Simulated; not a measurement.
# C2B4Nd4, PBE: a self-consistent calculation at fixed positions

Program: an electronic-structure code (development build), plane waves with its own PAW datasets. The cell is a known structure type with other elements put in, at an estimated volume. It was generated, and needn't be a real material.

## Input

Lengths are in Å, energies in eV and positions fractional. Keys for the starting density, mixing and convergence are left out.

```yaml
crystal:
  lattice:
    - [5.14298522, 0.0, 0.0]
    - [0.0, 5.14298522, 0.0]
    - [0.0, 0.0, 8.8292748]
  atoms:
    - { symbol: C, position: [0.0, 0.5, 0.2184], spin: 0.0 }
    - { symbol: C, position: [0.5, 0.0, 0.7816], spin: 0.0 }
    - { symbol: B, position: [0.2424, 0.5, 0.0501], spin: 0.0 }
    - { symbol: B, position: [0.5, 0.7576, 0.9499], spin: 0.0 }
    - { symbol: B, position: [0.7576, 0.5, 0.0501], spin: 0.0 }
    - { symbol: B, position: [0.5, 0.2424, 0.9499], spin: 0.0 }
    - { symbol: Nd, position: [0.0, 0.0, 0.5], spin: 3.0 }
    - { symbol: Nd, position: [0.5, 0.5, 0.5], spin: 3.0 }
    - { symbol: Nd, position: [0.5, 0.0, 0.2113], spin: 3.0 }
    - { symbol: Nd, position: [0.0, 0.5, 0.7887], spin: 3.0 }
kpoints:
  mp_grid: { grid: [4, 4, 2], shift: [0.5, 0.5, 0.5] }
magnetization:
  spin_polarized: true
scf:
  occupations: { method: fermi_dirac }
hamiltonian:
  pseudopotentials: { kind: paw }
  xc: pbe
basis:
  ecutwfc: 420
```

## Result

- Free energy: -30439.0660 eV per cell, -3043.9066 eV per atom (its zero depends on the PAW datasets)
- Energy extrapolated to zero smearing: -30438.7513 eV per cell
- Valence electrons: 76
- k-points at the start of the run: 16 (the crystal's symmetry wasn't imposed)
- Spin: collinear
- Total spin moment of the cell: about 16.5 μB

Electrons near each atom are the smooth valence density's integral over a sphere (radii in Å: C 1.06, B 1.15, Nd 1.40). The spheres may overlap, only waves up to 11 Å⁻¹ are summed, and the values aren't ionic charges. The spin moments are the program's own, from other spheres that don't overlap.

| Atom | Electrons | Spin moment, μB |
|---|---|---|
| C 1 | 3.27 | -0.09 |
| C 2 | 3.27 | -0.09 |
| B 3 | 2.48 | -0.01 |
| B 4 | 2.48 | -0.01 |
| B 5 | 2.48 | -0.01 |
| B 6 | 2.48 | -0.01 |
| Nd 7 | 11.58 | 4.03 |
| Nd 8 | 11.59 | 4.07 |
| Nd 9 | 11.58 | 3.38 |
| Nd 10 | 11.58 | 3.38 |

Long-wave Fourier components of the smooth valence density, as its integral over the cell times exp(-iG·r), in electrons:

| h k l | d, Å | Re | Im |
|---|---|---|---|
| 0 0 1 | 8.829 | -7.14 | 0.00 |
| 0 1 0 | 5.143 | -4.29 | 0.00 |
| 1 0 0 | 5.143 | -4.29 | 0.00 |
| 0 1 1 | 4.444 | -3.78 | -10.9 |
| 0 1 -1 | 4.444 | -3.79 | 10.9 |
| 1 0 1 | 4.444 | -3.78 | 10.9 |
| 1 0 -1 | 4.444 | -3.80 | -10.9 |
| 0 0 2 | 4.415 | 3.34 | 0.00 |
| 1 1 0 | 3.637 | -6.18 | 0.00 |
| 1 -1 0 | 3.637 | -6.19 | 0.02 |
| 1 1 1 | 3.363 | -19.8 | 0.00 |
| 1 1 -1 | 3.363 | -19.8 | 0.00 |
| 1 -1 1 | 3.363 | -19.8 | -0.01 |
| 1 -1 -1 | 3.363 | -19.8 | -0.02 |

This state isn't known to be the ground state. An open f shell has many self-consistent states, and a run often ends in a higher one.
